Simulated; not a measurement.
# Y2C2I2, PBE: a self-consistent calculation at fixed positions

Program: an electronic-structure code (development build), plane waves with its own PAW datasets. The cell is strained, with displaced atoms. It was generated, and needn't be a real material.

## Input

Lengths are in Å, energies in eV and positions fractional. Keys for the starting density, mixing and convergence are left out.

```yaml
crystal:
  lattice:
    - [-0.073881, 3.993284, 0.036746]
    - [3.523585, -2.065191, -0.012956]
    - [0.510443, -0.109177, -10.555523]
  atoms:
    - { symbol: "Y", position: [0.149424, 0.291562, 0.871978] }
    - { symbol: "Y", position: [0.85141, 0.699129, 0.138785] }
    - { symbol: C, position: [0.441215, 0.847098, 0.961614] }
    - { symbol: C, position: [0.567206, 0.122611, 0.039117] }
    - { symbol: I, position: [0.204832, 0.313078, 0.339783] }
    - { symbol: I, position: [0.835863, 0.633841, 0.67787] }
kpoints:
  mp_grid: { grid: [5, 5, 2], shift: [0.5, 0.5, 0.0] }
magnetization:
  spin_polarized: false
scf:
  occupations: { method: fermi_dirac }
  lower_state_search: "off"
hamiltonian:
  pseudopotentials: { kind: paw }
  xc: pbe
basis:
  ecutwfc: 420
```

## Result

- Free energy: -23229.9668 eV per cell, -3871.6611 eV per atom (its zero depends on the PAW datasets)
- Energy extrapolated to zero smearing: -23229.9340 eV per cell
- Valence electrons: 64
- k-points at the start of the run: 26
- Spin: not polarised

Electrons near each atom are the smooth valence density's integral over a sphere (radii in Å: Y 1.40, C 1.06, I 1.40). The spheres may overlap, only waves up to 11 Å⁻¹ are summed, and the values aren't ionic charges.

| Atom | Electrons |
|---|---|
| Y 1 | 9.01 |
| Y 2 | 8.92 |
| C 3 | 4.31 |
| C 4 | 4.28 |
| I 5 | 15.15 |
| I 6 | 15.17 |

Long-wave Fourier components of the smooth valence density, as its integral over the cell times exp(-iG·r), in electrons:

| h k l | d, Å | Re | Im |
|---|---|---|---|
| 0 0 1 | 10.555 | 5.30 | 0.41 |
| 0 0 2 | 5.277 | -10.4 | 1.75 |
| 1 -1 0 | 3.519 | 14.9 | -3.37 |
| 0 0 3 | 3.518 | 16.8 | -2.81 |
| 0 1 0 | 3.481 | -12.1 | -1.82 |
| 1 0 0 | 3.408 | 11.0 | -1.04 |
| 1 -1 -1 | 3.379 | -13.7 | 5.78 |
| 0 1 1 | 3.352 | -2.35 | -1.03 |
| 1 -1 1 | 3.299 | 1.95 | -2.60 |
| 0 1 -1 | 3.261 | 14.9 | 4.53 |
| 1 0 1 | 3.249 | -13.9 | 3.63 |
| 1 0 -1 | 3.237 | 5.60 | -0.93 |
| 1 -1 -2 | 2.983 | 13.0 | -0.90 |
| 0 1 2 | 2.970 | 30.8 | 0.81 |

This state isn't known to be the ground state.
